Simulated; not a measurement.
# NdBi2O4Br, r2SCAN: a self-consistent calculation at fixed positions

Program: an electronic-structure code (development build), plane waves with its own PAW datasets. The cell is strained, with displaced atoms. It was generated, and needn't be a real material.

## Input

Lengths are in Å, energies in eV and positions fractional. Keys for the starting density, mixing and convergence are left out.

```yaml
crystal:
  lattice:
    - [4.026327, -0.028827, -0.026861]
    - [-0.028827, 3.939405, 0.019134]
    - [-0.063051, 0.044912, 9.281398]
  atoms:
    - { symbol: Nd, position: [0.99701, 0.995537, 0.002606], spin: 3.0 }
    - { symbol: Bi, position: [0.5072, 0.489867, 0.721706] }
    - { symbol: Bi, position: [0.496206, 0.502315, 0.281791] }
    - { symbol: O, position: [0.486193, 0.001462, 0.836353] }
    - { symbol: O, position: [0.018418, 0.513544, 0.832376] }
    - { symbol: O, position: [0.501026, 0.007494, 0.167496] }
    - { symbol: O, position: [0.010347, 0.486892, 0.161133] }
    - { symbol: Br, position: [0.001331, 0.0053, 0.505128] }
kpoints:
  mp_grid: { grid: [5, 5, 2], shift: [0.5, 0.0, 0.0] }
magnetization:
  spin_polarized: true
scf:
  occupations: { method: fermi_dirac }
hamiltonian:
  pseudopotentials: { kind: paw }
  xc: r2scan
basis:
  ecutwfc: 500
```

## Result

- Free energy: -37240.8987 eV per cell, -4655.1123 eV per atom (its zero depends on the PAW datasets)
- Energy extrapolated to zero smearing: -37240.8984 eV per cell
- Valence electrons: 75
- k-points at the start of the run: 26
- Spin: collinear
- Total spin moment of the cell: about 3.0 μB

Electrons near each atom are the smooth valence density's integral over a sphere (radii in Å: Nd 1.40, Bi 1.40, O 0.95, Br 1.40). The spheres may overlap, only waves up to 11 Å⁻¹ are summed, and the values aren't ionic charges. The spin moments are the program's own, from other spheres that don't overlap.

| Atom | Electrons | Spin moment, μB |
|---|---|---|
| Nd 1 | 11.40 | 2.93 |
| Bi 2 | 12.67 | 0.00 |
| Bi 3 | 12.63 | 0.00 |
| O 4 | 5.70 | -0.01 |
| O 5 | 5.69 | -0.02 |
| O 6 | 5.70 | -0.01 |
| O 7 | 5.69 | -0.02 |
| Br 8 | 6.09 | 0.00 |

Long-wave Fourier components of the smooth valence density, as its integral over the cell times exp(-iG·r), in electrons:

| h k l | d, Å | Re | Im |
|---|---|---|---|
| 0 0 1 | 9.280 | 13.0 | 0.13 |
| 0 0 2 | 4.640 | -16.2 | -0.27 |
| 1 0 0 | 4.026 | -6.74 | -1.02 |
| 0 1 0 | 3.939 | -6.66 | -0.66 |
| 1 0 -1 | 3.711 | 7.95 | -0.67 |
| 1 0 1 | 3.675 | 7.92 | -0.42 |
| 0 1 1 | 3.638 | 7.57 | 0.07 |
| 0 1 -1 | 3.614 | 7.90 | 0.48 |
| 0 0 3 | 3.094 | -6.06 | -0.56 |
| 1 0 -2 | 3.061 | 23.9 | 1.51 |
| 1 0 2 | 3.021 | 25.0 | -0.52 |
| 0 1 2 | 3.017 | 22.9 | 0.11 |
| 0 1 -2 | 2.989 | 24.7 | 0.95 |
| 1 -1 0 | 2.836 | 5.86 | -0.33 |

This state isn't known to be the ground state. An open f shell has many self-consistent states, and a run often ends in a higher one.
